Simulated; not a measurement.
# Ba2O6MnW, r2SCAN +U: a self-consistent calculation at fixed positions

Program: an electronic-structure code (development build), plane waves with its own PAW datasets. The cell matches entry 1528638 of the Crystallography Open Database, at 1.042 times its volume per atom.

## Input

Lengths are in Å, energies in eV and positions fractional. Keys for the starting density, mixing and convergence are left out.

```yaml
crystal:
  lattice:
    - [0.0, 4.152492, 4.152492]
    - [4.152492, 0.0, 4.152492]
    - [4.152492, 4.152492, 0.0]
  atoms:
    - { symbol: Ba, position: [0.25, 0.25, 0.25] }
    - { symbol: Ba, position: [0.75, 0.75, 0.75] }
    - { symbol: O, position: [0.75, 0.25, 0.25] }
    - { symbol: O, position: [0.25, 0.75, 0.25] }
    - { symbol: O, position: [0.25, 0.75, 0.75] }
    - { symbol: O, position: [0.75, 0.25, 0.75] }
    - { symbol: O, position: [0.25, 0.25, 0.75] }
    - { symbol: O, position: [0.75, 0.75, 0.25] }
    - { symbol: Mn, position: [0.0, 0.0, 0.0] }
    - { symbol: W, position: [0.5, 0.5, 0.5] }
kpoints:
  mp_grid: { grid: [4, 4, 4], shift: [0.0, 0.0, 0.0] }
magnetization:
  spin_polarized: true
  magnetic_field: 5.41
scf:
  occupations: { method: fermi_dirac, width: 0.1282 }
hamiltonian:
  pseudopotentials: { kind: paw }
  xc: r2scan
  hubbard:
    projectors: all-electron-ortho-atomic
    sites:
      - { species: Mn, l: d, u: 2.49, j: 0.66 }
      - { species: W, l: d, u: 4.2, j: 0.47 }
basis:
  ecutwfc: 500
```

## Result

- Free energy: -29647.5269 eV per cell, -2964.7527 eV per atom (its zero depends on the PAW datasets)
- Energy extrapolated to zero smearing: -29647.4877 eV per cell
- Valence electrons: 85
- k-points at the start of the run: 36 (the crystal's symmetry wasn't imposed)
- Spin: collinear
- Total spin moment of the cell: about 5.0 μB

Electrons near each atom are the smooth valence density's integral over a sphere (radii in Å: Ba 1.40, O 0.95, Mn 1.40, W 1.40). The spheres may overlap, only waves up to 11 Å⁻¹ are summed, and the values aren't ionic charges. The spin moments are the program's own, from other spheres that don't overlap.

| Atom | Electrons | Spin moment, μB |
|---|---|---|
| Ba 1 | 7.35 | 0.00 |
| Ba 2 | 7.35 | 0.00 |
| O 3 | 5.69 | 0.00 |
| O 4 | 5.69 | 0.00 |
| O 5 | 5.69 | 0.00 |
| O 6 | 5.69 | 0.00 |
| O 7 | 5.69 | 0.00 |
| O 8 | 5.69 | 0.00 |
| Mn 9 | 14.51 | 4.03 |
| W 10 | 12.32 | 0.23 |

Long-wave Fourier components of the smooth valence density, as the integral over the cell of the density times exp(-iG·r), in electrons:

| h k l | d, Å | Re | Im |
|---|---|---|---|
| 0 0 1 | 4.795 | 2.36 | 0.00 |
| 0 1 0 | 4.795 | 2.36 | 0.00 |
| 1 0 0 | 4.795 | 2.36 | 0.00 |
| 1 1 1 | 4.795 | 2.36 | 0.00 |
| 0 1 1 | 4.152 | 21.0 | 0.00 |
| 1 0 1 | 4.152 | 21.0 | 0.00 |
| 1 1 0 | 4.152 | 21.0 | 0.00 |
| 0 1 -1 | 2.936 | 14.7 | 0.00 |
| 1 0 -1 | 2.936 | 14.7 | 0.00 |
| 1 1 2 | 2.936 | 14.7 | 0.00 |
| 1 2 1 | 2.936 | 14.7 | 0.00 |
| 1 -1 0 | 2.936 | 14.7 | 0.00 |
| 2 1 1 | 2.936 | 14.7 | 0.00 |
| 0 1 2 | 2.504 | 3.56 | 0.00 |

This state isn't known to be the ground state.
